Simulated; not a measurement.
# BaAlGeH, PBE with spin-orbit coupling: a self-consistent calculation at fixed positions

Program: an electronic-structure code (development build), plane waves with its own PAW datasets. The cell is strained, with displaced atoms. It was generated, and needn't be a real material.

## Input

Lengths are in Å, energies in eV and positions fractional. Keys for the starting density, mixing and convergence are left out.

```yaml
crystal:
  lattice:
    - [2.220957, 3.809854, -0.033491]
    - [-2.184196, 3.78863, 0.03394]
    - [-0.080952, 0.000311, 5.247293]
  atoms:
    - { symbol: Ba, position: [0.030934, 0.025068, 0.990446] }
    - { symbol: Al, position: [0.656136, 0.662089, 0.562985] }
    - { symbol: Ge, position: [0.38364, 0.307846, 0.436314] }
    - { symbol: H, position: [0.671927, 0.686499, 0.858938] }
kpoints:
  mp_grid: { grid: [5, 5, 4], shift: [0.5, 0.5, 0.0] }
magnetization:
  noncollinear: true
  spin_orbit: true
scf:
  occupations: { method: fermi_dirac }
hamiltonian:
  pseudopotentials: { kind: paw_fr }
  xc: pbe
basis:
  ecutwfc: 420
```

## Result

- Free energy: -10804.5208 eV per cell, -2701.1302 eV per atom (its zero depends on the PAW datasets)
- Energy extrapolated to zero smearing: -10804.5200 eV per cell
- Valence electrons: 28
- k-points at the start of the run: 51
- Spin: spinor wavefunctions, with every site's spin moment under 0.01 μB

Electrons near each atom are the smooth valence density's integral over a sphere (radii in Å: Ba 1.40, Al 1.40, Ge 1.40, H 0.66). The spheres may overlap, only waves up to 11 Å⁻¹ are summed, and the values aren't ionic charges.

| Atom | Electrons |
|---|---|
| Ba 1 | 7.38 |
| Al 2 | 2.27 |
| Ge 3 | 12.98 |
| H 4 | 0.74 |

Long-wave Fourier components of the smooth valence density, as its integral over the cell times exp(-iG·r), in electrons:

| h k l | d, Å | Re | Im |
|---|---|---|---|
| 0 0 1 | 5.245 | -5.66 | -2.99 |
| 1 0 0 | 3.826 | -4.37 | -6.71 |
| 1 1 0 | 3.799 | -0.34 | 7.00 |
| 0 1 0 | 3.794 | 0.01 | -9.42 |
| 1 0 -1 | 3.131 | 13.8 | 2.69 |
| 0 1 1 | 3.114 | 2.59 | 9.20 |
| 1 1 1 | 3.077 | 10.9 | -8.48 |
| 1 1 -1 | 3.076 | 2.17 | -10.7 |
| 1 0 1 | 3.053 | 6.97 | 8.00 |
| 0 1 -1 | 3.036 | 10.9 | 6.67 |
| 0 0 2 | 2.623 | 8.66 | 7.17 |
| 2 1 0 | 2.205 | 8.79 | -4.44 |
| 1 -1 0 | 2.202 | 8.98 | -3.59 |
| 1 0 -2 | 2.191 | -5.72 | 0.22 |

This state isn't known to be the ground state.
